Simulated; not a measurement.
# Ba4B8O20Cu4Li, PBE: a self-consistent calculation at fixed positions

Program: an electronic-structure code (development build), plane waves with its own PAW datasets. The cell is a crystal's, with a point defect. It was generated, and needn't be a real material.

## Input

Lengths are in Å, energies in eV and positions fractional. Keys for the starting density, mixing and convergence are left out.

```yaml
crystal:
  lattice:
    - [2.484026, 4.781143, 8.219323]
    - [3.374382, -4.78151, -0.002393]
    - [4.263084, 4.780708, -8.223781]
  atoms:
    - { symbol: Ba, position: [5.7e-05, 0.976721, 0.000341] }
    - { symbol: Ba, position: [0.479057, 0.99812, 0.487025] }
    - { symbol: Ba, position: [0.258307, 0.000803, 0.760834] }
    - { symbol: Ba, position: [0.746206, 0.003163, 0.254733] }
    - { symbol: B, position: [0.086681, 0.860258, 0.391656] }
    - { symbol: B, position: [0.594753, 0.867215, 0.8888] }
    - { symbol: B, position: [0.343326, 0.881371, 0.145355] }
    - { symbol: B, position: [0.83937, 0.873691, 0.643405] }
    - { symbol: B, position: [0.480083, 0.538882, 0.683507] }
    - { symbol: B, position: [0.209453, 0.523525, 0.919939] }
    - { symbol: B, position: [0.97284, 0.53719, 0.147171] }
    - { symbol: B, position: [0.72553, 0.513525, 0.419117] }
    - { symbol: O, position: [0.494482, 0.778911, 0.74414] }
    - { symbol: O, position: [0.255537, 0.754811, 0.004574] }
    - { symbol: O, position: [0.991187, 0.765838, 0.217304] }
    - { symbol: O, position: [0.74729, 0.745255, 0.495475] }
    - { symbol: O, position: [0.08108, 0.076024, 0.460949] }
    - { symbol: O, position: [0.587768, 0.098533, 0.958439] }
    - { symbol: O, position: [0.32839, 0.082296, 0.203836] }
    - { symbol: O, position: [0.826918, 0.082424, 0.704586] }
    - { symbol: O, position: [0.399888, 0.464888, 0.522678] }
    - { symbol: O, position: [0.127016, 0.449995, 0.736043] }
    - { symbol: O, position: [0.887624, 0.475316, 0.012744] }
    - { symbol: O, position: [0.640455, 0.463473, 0.270748] }
    - { symbol: O, position: [0.204727, 0.780811, 0.462532] }
    - { symbol: O, position: [0.702041, 0.775365, 0.974487] }
    - { symbol: O, position: [0.455684, 0.757398, 0.214635] }
    - { symbol: O, position: [0.95523, 0.775571, 0.720736] }
    - { symbol: O, position: [0.006163, 0.329833, 0.24116] }
    - { symbol: O, position: [0.495468, 0.317596, 0.730099] }
    - { symbol: O, position: [0.253692, 0.329312, 0.993761] }
    - { symbol: O, position: [0.748225, 0.313165, 0.482939] }
    - { symbol: Cu, position: [0.178625, 0.421872, 0.414785] }
    - { symbol: Cu, position: [0.670531, 0.403804, 0.9205] }
    - { symbol: Cu, position: [0.399363, 0.38747, 0.153074] }
    - { symbol: Cu, position: [0.927704, 0.403792, 0.6608] }
    - { symbol: Li, position: [0.431786, 0.696824, 0.991777] }
kpoints:
  mp_grid: { grid: [2, 4, 2], shift: [0.5, 0.0, 0.5] }
magnetization:
  spin_polarized: false
scf:
  occupations: { method: fermi_dirac }
  lower_state_search: "off"
hamiltonian:
  pseudopotentials: { kind: paw }
  xc: pbe
basis:
  ecutwfc: 420
```

## Result

- Free energy: -63121.4398 eV per cell, -1705.9849 eV per atom (its zero depends on the PAW datasets)
- Energy extrapolated to zero smearing: -63121.1941 eV per cell
- Valence electrons: 263
- k-points at the start of the run: 8
- Spin: not polarised

Electrons near each atom are the smooth valence density's integral over a sphere (radii in Å: Ba 1.40, B 1.15, O 0.95, Cu 1.40, Li 1.40). The spheres may overlap, only waves up to 11 Å⁻¹ are summed, and the values aren't ionic charges.

| Atom | Electrons |
|---|---|
| Ba 1 | 7.33 |
| Ba 2 | 7.34 |
| Ba 3 | 7.31 |
| Ba 4 | 7.32 |
| B 5 | 4.43 |
| B 6 | 4.67 |
| B 7 | 5.06 |
| B 8 | 4.77 |
| B 9 | 4.29 |
| B 10 | 3.91 |
| B 11 | 4.83 |
| B 12 | 4.69 |
| O 13 | 5.95 |
| O 14 | 6.04 |
| O 15 | 5.87 |
| O 16 | 5.94 |
| O 17 | 5.75 |
| O 18 | 5.75 |
| O 19 | 5.89 |
| O 20 | 5.82 |
| O 21 | 5.68 |
| O 22 | 5.60 |
| O 23 | 5.90 |
| O 24 | 5.74 |
| O 25 | 5.83 |
| O 26 | 5.78 |
| O 27 | 5.74 |
| O 28 | 5.75 |
| O 29 | 5.62 |
| O 30 | 5.74 |
| O 31 | 5.81 |
| O 32 | 5.77 |
| Cu 33 | 18.63 |
| Cu 34 | 18.83 |
| Cu 35 | 19.26 |
| Cu 36 | 18.98 |
| Li 37 | 3.25 |

Long-wave Fourier components of the smooth valence density, as its integral over the cell times exp(-iG·r), in electrons:

| h k l | d, Å | Re | Im |
|---|---|---|---|
| 0 0 1 | 9.531 | 4.11 | -1.03 |
| 1 0 0 | 8.780 | -2.29 | -4.26 |
| 1 0 -1 | 8.221 | -1.25 | -0.98 |
| 1 -1 0 | 5.515 | -1.54 | 0.72 |
| 0 1 0 | 5.492 | -40.3 | -20.7 |
| 1 0 1 | 5.491 | -48.6 | 19.8 |
| 0 1 -1 | 5.358 | -0.40 | 2.01 |
| 1 0 -2 | 5.087 | -0.10 | 4.21 |
| 1 -1 1 | 4.781 | 16.3 | -42.4 |
| 1 -1 -1 | 4.766 | 3.27 | -0.93 |
| 0 0 2 | 4.765 | 7.06 | -5.27 |
| 2 0 -1 | 4.739 | -0.52 | -4.23 |
| 1 1 -1 | 4.391 | -2.27 | 0.35 |
| 2 0 0 | 4.390 | -1.93 | 5.29 |

This state isn't known to be the ground state.
